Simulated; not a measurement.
# Hf2W4, r2SCAN: a self-consistent calculation at fixed positions

Program: an electronic-structure code (development build), plane waves with its own PAW datasets. The cell matches entry 1537906 of the Crystallography Open Database, at 0.978 times its volume per atom.

## Input

Lengths are in Å, energies in eV and positions fractional. Keys for the starting density, mixing and convergence are left out.

```yaml
crystal:
  lattice:
    - [0.0, 3.7579213, 3.7579213]
    - [3.7579213, 0.0, 3.7579213]
    - [3.7579213, 3.7579213, 0.0]
  atoms:
    - { symbol: Hf, position: [0.0, 0.0, 0.0] }
    - { symbol: Hf, position: [0.25, 0.25, 0.25] }
    - { symbol: W, position: [0.625, 0.625, 0.625] }
    - { symbol: W, position: [0.125, 0.625, 0.625] }
    - { symbol: W, position: [0.625, 0.625, 0.125] }
    - { symbol: W, position: [0.625, 0.125, 0.625] }
kpoints:
  mp_grid: { grid: [4, 4, 4], shift: [0.0, 0.0, 0.0] }
magnetization:
  spin_polarized: false
scf:
  occupations: { method: fermi_dirac }
  lower_state_search: "off"
hamiltonian:
  pseudopotentials: { kind: paw }
  xc: r2scan
basis:
  ecutwfc: 500
```

## Result

- Free energy: -73056.3876 eV per cell, -12176.0646 eV per atom (its zero depends on the PAW datasets)
- Energy extrapolated to zero smearing: -73056.3675 eV per cell
- Valence electrons: 108
- k-points at the start of the run: 8
- Spin: not polarised

Electrons near each atom are the smooth valence density's integral over a sphere (radii in Å: Hf 1.40, W 1.40). The spheres may overlap, only waves up to 11 Å⁻¹ are summed, and the values aren't ionic charges.

| Atom | Electrons |
|---|---|
| Hf 1 | 23.95 |
| Hf 2 | 23.95 |
| W 3 | 12.79 |
| W 4 | 12.79 |
| W 5 | 12.79 |
| W 6 | 12.79 |

Long-wave Fourier components of the smooth valence density, as its integral over the cell times exp(-iG·r), in electrons:

| h k l | d, Å | Re | Im |
|---|---|---|---|
| 0 0 1 | 4.339 | 6.71 | -6.71 |
| 0 1 0 | 4.339 | 6.71 | -6.71 |
| 1 0 0 | 4.339 | 6.71 | -6.71 |
| 1 1 1 | 4.339 | 6.71 | 6.71 |
| 0 1 -1 | 2.657 | 31.8 | 0.00 |
| 1 0 -1 | 2.657 | 31.8 | 0.00 |
| 1 1 2 | 2.657 | 31.8 | 0.00 |
| 1 2 1 | 2.657 | 31.8 | 0.00 |
| 1 -1 0 | 2.657 | 31.8 | 0.00 |
| 2 1 1 | 2.657 | 31.8 | 0.00 |
| 0 1 2 | 2.266 | 20.7 | 20.7 |
| 0 2 1 | 2.266 | 20.7 | 20.7 |
| 1 0 2 | 2.266 | 20.7 | 20.7 |
| 1 1 -1 | 2.266 | 20.7 | -20.7 |

This state isn't known to be the ground state.
